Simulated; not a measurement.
# Cu4Tm4Mg2, PBE: a self-consistent calculation at fixed positions

Program: an electronic-structure code (development build), plane waves with its own PAW datasets. The cell is disordered. It was generated, and needn't be a real material.

## Input

Lengths are in Å, energies in eV and positions fractional. Keys for the starting density, mixing and convergence are left out.

```yaml
crystal:
  lattice:
    - [6.64853, -0.264829, 0.12638]
    - [0.253365, 6.23936, -0.059626]
    - [-0.581883, 0.918162, 5.743625]
  atoms:
    - { symbol: Cu, position: [0.359845, 0.929865, 0.155654] }
    - { symbol: Cu, position: [0.467205, 0.580516, 0.42796] }
    - { symbol: Cu, position: [0.976538, 0.879637, 0.684249] }
    - { symbol: Cu, position: [0.689913, 0.552387, 0.105816] }
    - { symbol: Tm, position: [0.202251, 0.224837, 0.438811] }
    - { symbol: Tm, position: [0.884114, 0.959158, 0.14785] }
    - { symbol: Tm, position: [0.012744, 0.41912, 0.859083] }
    - { symbol: Tm, position: [0.543664, 0.893461, 0.730893] }
    - { symbol: Mg, position: [0.758349, 0.255316, 0.471535] }
    - { symbol: Mg, position: [0.446322, 0.300443, 0.900995] }
kpoints:
  mp_grid: { grid: [3, 3, 3], shift: [0.5, 0.5, 0.5] }
magnetization:
  spin_polarized: false
scf:
  occupations: { method: fermi_dirac }
  lower_state_search: "off"
hamiltonian:
  pseudopotentials: { kind: paw }
  xc: pbe
basis:
  ecutwfc: 420
```

## Result

- Free energy: -81991.5976 eV per cell, -8199.1598 eV per atom (its zero depends on the PAW datasets)
- Energy extrapolated to zero smearing: -81990.8442 eV per cell
- Valence electrons: 188
- k-points at the start of the run: 14
- Spin: not polarised

Electrons near each atom are the smooth valence density's integral over a sphere (radii in Å: Cu 1.40, Tm 1.40, Mg 1.40). The spheres may overlap, only waves up to 11 Å⁻¹ are summed, and the values aren't ionic charges.

| Atom | Electrons |
|---|---|
| Cu 1 | 18.30 |
| Cu 2 | 18.34 |
| Cu 3 | 18.34 |
| Cu 4 | 18.42 |
| Tm 5 | 20.96 |
| Tm 6 | 20.89 |
| Tm 7 | 20.89 |
| Tm 8 | 20.90 |
| Mg 9 | 9.05 |
| Mg 10 | 9.04 |

Long-wave Fourier components of the smooth valence density, as its integral over the cell times exp(-iG·r), in electrons:

| h k l | d, Å | Re | Im |
|---|---|---|---|
| 1 0 0 | 6.629 | -3.47 | 5.82 |
| 0 1 0 | 6.180 | 14.9 | 4.21 |
| 0 0 1 | 5.763 | 3.00 | -1.42 |
| 0 1 1 | 4.555 | -3.86 | 10.6 |
| 1 0 -1 | 4.552 | 10.3 | 6.10 |
| 1 1 0 | 4.550 | -10.0 | -25.0 |
| 1 -1 0 | 4.491 | 27.6 | 12.1 |
| 1 0 1 | 4.171 | 5.20 | 32.3 |
| 0 1 -1 | 3.941 | 0.69 | 10.7 |
| 1 -1 -1 | 3.863 | -8.37 | 7.17 |
| 1 1 1 | 3.653 | -34.1 | -29.3 |
| 1 1 -1 | 3.494 | 4.76 | 23.0 |
| 2 0 0 | 3.315 | 31.7 | 16.3 |
| 1 -1 1 | 3.290 | -28.5 | -39.1 |

This state isn't known to be the ground state.
